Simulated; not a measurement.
# Rb2GeAgCl6, r2SCAN: a self-consistent calculation at fixed positions

Program: an electronic-structure code (development build), plane waves with its own PAW datasets. The cell is a known structure type with other elements put in, then strained and with its atoms displaced. It was generated, and needn't be a real material.

## Input

Lengths are in Å, energies in eV and positions fractional. Keys for the starting density, mixing and convergence are left out.

```yaml
crystal:
  lattice:
    - [0.127165, 5.141426, 5.139371]
    - [5.27901, -5.8e-05, 5.266595]
    - [5.277282, 5.266922, 0.00167]
  atoms:
    - { symbol: Rb, position: [0.224898, 0.259617, 0.25347] }
    - { symbol: Rb, position: [0.720521, 0.747639, 0.764919] }
    - { symbol: Ge, position: [0.989712, 0.002045, 0.995388] }
    - { symbol: Ag, position: [0.504749, 0.477944, 0.493975] }
    - { symbol: Cl, position: [0.771267, 0.231197, 0.236696] }
    - { symbol: Cl, position: [0.22402, 0.749105, 0.279469] }
    - { symbol: Cl, position: [0.239641, 0.73847, 0.768577] }
    - { symbol: Cl, position: [0.740666, 0.214006, 0.777453] }
    - { symbol: Cl, position: [0.235289, 0.223118, 0.775593] }
    - { symbol: Cl, position: [0.7333, 0.759016, 0.260964] }
kpoints:
  mp_grid: { grid: [3, 3, 3], shift: [0.0, 0.5, 0.5] }
magnetization:
  spin_polarized: false
scf:
  occupations: { method: fermi_dirac }
  lower_state_search: "off"
hamiltonian:
  pseudopotentials: { kind: paw }
  xc: r2scan
basis:
  ecutwfc: 500
```

## Result

- Free energy: -24978.0960 eV per cell, -2497.8096 eV per atom (its zero depends on the PAW datasets)
- Energy extrapolated to zero smearing: -24978.0587 eV per cell
- Valence electrons: 93
- k-points at the start of the run: 14
- Spin: not polarised

Electrons near each atom are the smooth valence density's integral over a sphere (radii in Å: Rb 1.40, Ge 1.40, Ag 1.40, Cl 1.28). The spheres may overlap, only waves up to 11 Å⁻¹ are summed, and the values aren't ionic charges.

| Atom | Electrons |
|---|---|
| Rb 1 | 7.42 |
| Rb 2 | 7.42 |
| Ge 3 | 12.58 |
| Ag 4 | 17.87 |
| Cl 5 | 6.23 |
| Cl 6 | 6.19 |
| Cl 7 | 6.19 |
| Cl 8 | 6.22 |
| Cl 9 | 6.22 |
| Cl 10 | 6.20 |

Long-wave Fourier components of the smooth valence density, as its integral over the cell times exp(-iG·r), in electrons:

| h k l | d, Å | Re | Im |
|---|---|---|---|
| 0 1 0 | 6.061 | -2.04 | -2.09 |
| 1 1 1 | 6.061 | -4.00 | -1.45 |
| 0 0 1 | 6.058 | -2.42 | -0.46 |
| 1 0 0 | 5.866 | -3.05 | 1.23 |
| 0 1 1 | 5.212 | 26.0 | 1.86 |
| 1 0 1 | 5.202 | 26.2 | -0.26 |
| 1 1 0 | 5.200 | 26.1 | 1.92 |
| 1 2 1 | 3.728 | 25.6 | 4.81 |
| 1 1 2 | 3.728 | 26.1 | 4.42 |
| 0 1 -1 | 3.724 | 26.7 | -1.77 |
| 1 -1 0 | 3.638 | 25.7 | 1.95 |
| 1 0 -1 | 3.636 | 25.6 | 2.52 |
| 2 1 1 | 3.633 | 25.6 | 3.29 |
| 1 2 2 | 3.178 | -4.36 | -3.37 |

This state isn't known to be the ground state.
